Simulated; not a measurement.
# Ru4Sb4, PBEsol: a self-consistent calculation at fixed positions

Program: an electronic-structure code (development build), plane waves with its own PAW datasets. The cell matches entry 9009912 of the Crystallography Open Database, at 1.047 times its volume per atom.

## Input

Lengths are in Å, energies in eV and positions fractional. Keys for the starting density, mixing and convergence are left out.

```yaml
crystal:
  lattice:
    - [6.052593, 0.0, 0.0]
    - [0.0, 3.759314, 0.0]
    - [0.0, 0.0, 6.681024]
  atoms:
    - { symbol: Ru, position: [0.0053, 0.25, 0.2037], spin: 2, spin_axis: [0.82322, 0.04017, 0.5663] }
    - { symbol: Ru, position: [0.4947, 0.75, 0.7037], spin: 2, spin_axis: [0.15726, -0.9416, -0.29775] }
    - { symbol: Ru, position: [0.5053, 0.25, 0.2963], spin: 2, spin_axis: [0.05337, 0.20312, -0.9777] }
    - { symbol: Ru, position: [0.9947, 0.75, 0.7963], spin: 2, spin_axis: [-0.94253, -0.31495, -0.11161] }
    - { symbol: Sb, position: [0.1992, 0.25, 0.5808] }
    - { symbol: Sb, position: [0.3008, 0.75, 0.0808] }
    - { symbol: Sb, position: [0.6992, 0.25, 0.9192] }
    - { symbol: Sb, position: [0.8008, 0.75, 0.4192] }
kpoints:
  mp_grid: { grid: [3, 5, 3], shift: [0.0, 0.0, 0.0] }
magnetization:
  noncollinear: true
  spin_orbit: false
scf:
  occupations: { method: fermi_dirac }
hamiltonian:
  pseudopotentials: { kind: paw }
  xc: pbesol
basis:
  ecutwfc: 420
```

## Result

- Free energy: -48899.2069 eV per cell, -6112.4009 eV per atom (its zero depends on the PAW datasets)
- Energy extrapolated to zero smearing: -48899.0900 eV per cell
- Valence electrons: 124
- k-points at the start of the run: 27
- Spin: spinor wavefunctions, with every site's spin moment under 0.01 μB

Electrons near each atom are the smooth valence density's integral over a sphere (radii in Å: Ru 1.40, Sb 1.40). The spheres may overlap, only waves up to 11 Å⁻¹ are summed, and the values aren't ionic charges.

| Atom | Electrons |
|---|---|
| Ru 1 | 15.21 |
| Ru 2 | 15.21 |
| Ru 3 | 15.21 |
| Ru 4 | 15.21 |
| Sb 5 | 13.29 |
| Sb 6 | 13.29 |
| Sb 7 | 13.29 |
| Sb 8 | 13.29 |

Long-wave Fourier components of the smooth valence density, as its integral over the cell times exp(-iG·r), in electrons:

| h k l | d, Å | Re | Im |
|---|---|---|---|
| 1 0 1 | 4.486 | 1.90 | 0.00 |
| 1 0 -1 | 4.486 | 1.90 | 0.00 |
| 0 0 2 | 3.341 | -15.2 | 0.00 |
| 0 1 1 | 3.276 | -21.5 | 0.00 |
| 0 1 -1 | 3.276 | 21.5 | 0.00 |
| 2 0 0 | 3.026 | 10.4 | 0.00 |
| 1 0 2 | 2.925 | -28.5 | 0.00 |
| 1 0 -2 | 2.925 | 28.5 | 0.00 |
| 1 1 1 | 2.881 | 28.0 | 0.00 |
| 1 1 -1 | 2.881 | 28.0 | 0.00 |
| 1 -1 1 | 2.881 | -28.0 | 0.00 |
| 1 -1 -1 | 2.881 | -28.0 | 0.00 |
| 2 0 1 | 2.757 | 7.31 | 0.00 |
| 2 0 -1 | 2.757 | -7.31 | 0.00 |

This state isn't known to be the ground state.
